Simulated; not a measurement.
# Zr2Te2Ge2, PBE: a self-consistent calculation at fixed positions

Program: an electronic-structure code (development build), plane waves with its own PAW datasets. The cell is strained, with displaced atoms. It was generated, and needn't be a real material.

## Input

Lengths are in Å, energies in eV and positions fractional. Keys for the starting density, mixing and convergence are left out.

```yaml
crystal:
  lattice:
    - [3.804842, -0.120928, 0.11231]
    - [-0.120928, 3.741434, -0.007426]
    - [0.252185, -0.016674, 8.438684]
  atoms:
    - { symbol: Zr, position: [0.945083, 0.490099, 0.236882] }
    - { symbol: Zr, position: [0.546164, 0.026578, 0.734269] }
    - { symbol: Te, position: [0.008408, 0.461704, 0.623658] }
    - { symbol: Te, position: [0.488733, 0.026657, 0.359366] }
    - { symbol: Ge, position: [0.015168, 0.99202, 0.996822] }
    - { symbol: Ge, position: [0.496455, 0.439658, 0.004224] }
kpoints:
  mp_grid: { grid: [5, 5, 2], shift: [0.5, 0.0, 0.0] }
magnetization:
  spin_polarized: false
scf:
  occupations: { method: methfessel_paxton, width: 0.2476 }
  lower_state_search: "off"
hamiltonian:
  pseudopotentials: { kind: paw }
  xc: pbe
basis:
  ecutwfc: 420
```

## Result

- Free energy: -30920.0604 eV per cell, -5153.3434 eV per atom (its zero depends on the PAW datasets)
- Energy extrapolated to zero smearing: -30920.0604 eV per cell
- Valence electrons: 84
- k-points at the start of the run: 26
- Spin: not polarised

Electrons near each atom are the smooth valence density's integral over a sphere (radii in Å: Zr 1.40, Te 1.40, Ge 1.40). The spheres may overlap, only waves up to 11 Å⁻¹ are summed, and the values aren't ionic charges.

| Atom | Electrons |
|---|---|
| Zr 1 | 10.32 |
| Zr 2 | 10.26 |
| Te 3 | 14.44 |
| Te 4 | 14.39 |
| Ge 5 | 13.19 |
| Ge 6 | 13.21 |

Long-wave Fourier components of the smooth valence density, as its integral over the cell times exp(-iG·r), in electrons:

| h k l | d, Å | Re | Im |
|---|---|---|---|
| 0 0 1 | 8.428 | 6.39 | -1.17 |
| 0 0 2 | 4.214 | 4.57 | -3.31 |
| 1 0 0 | 3.794 | -0.14 | 2.09 |
| 0 1 0 | 3.736 | 0.80 | -9.70 |
| 1 0 1 | 3.539 | 0.55 | 2.55 |
| 0 1 -1 | 3.417 | -0.83 | 0.76 |
| 0 1 1 | 3.414 | 1.20 | -1.49 |
| 1 0 -1 | 3.385 | 0.13 | -3.32 |
| 1 0 2 | 2.906 | 2.82 | -21.7 |
| 0 0 3 | 2.809 | 32.6 | 2.11 |
| 0 1 -2 | 2.797 | 0.00 | -19.3 |
| 0 1 2 | 2.794 | -2.18 | 16.4 |
| 1 -1 0 | 2.751 | -9.47 | -4.96 |
| 1 0 -2 | 2.740 | 1.08 | 11.9 |

This state isn't known to be the ground state.
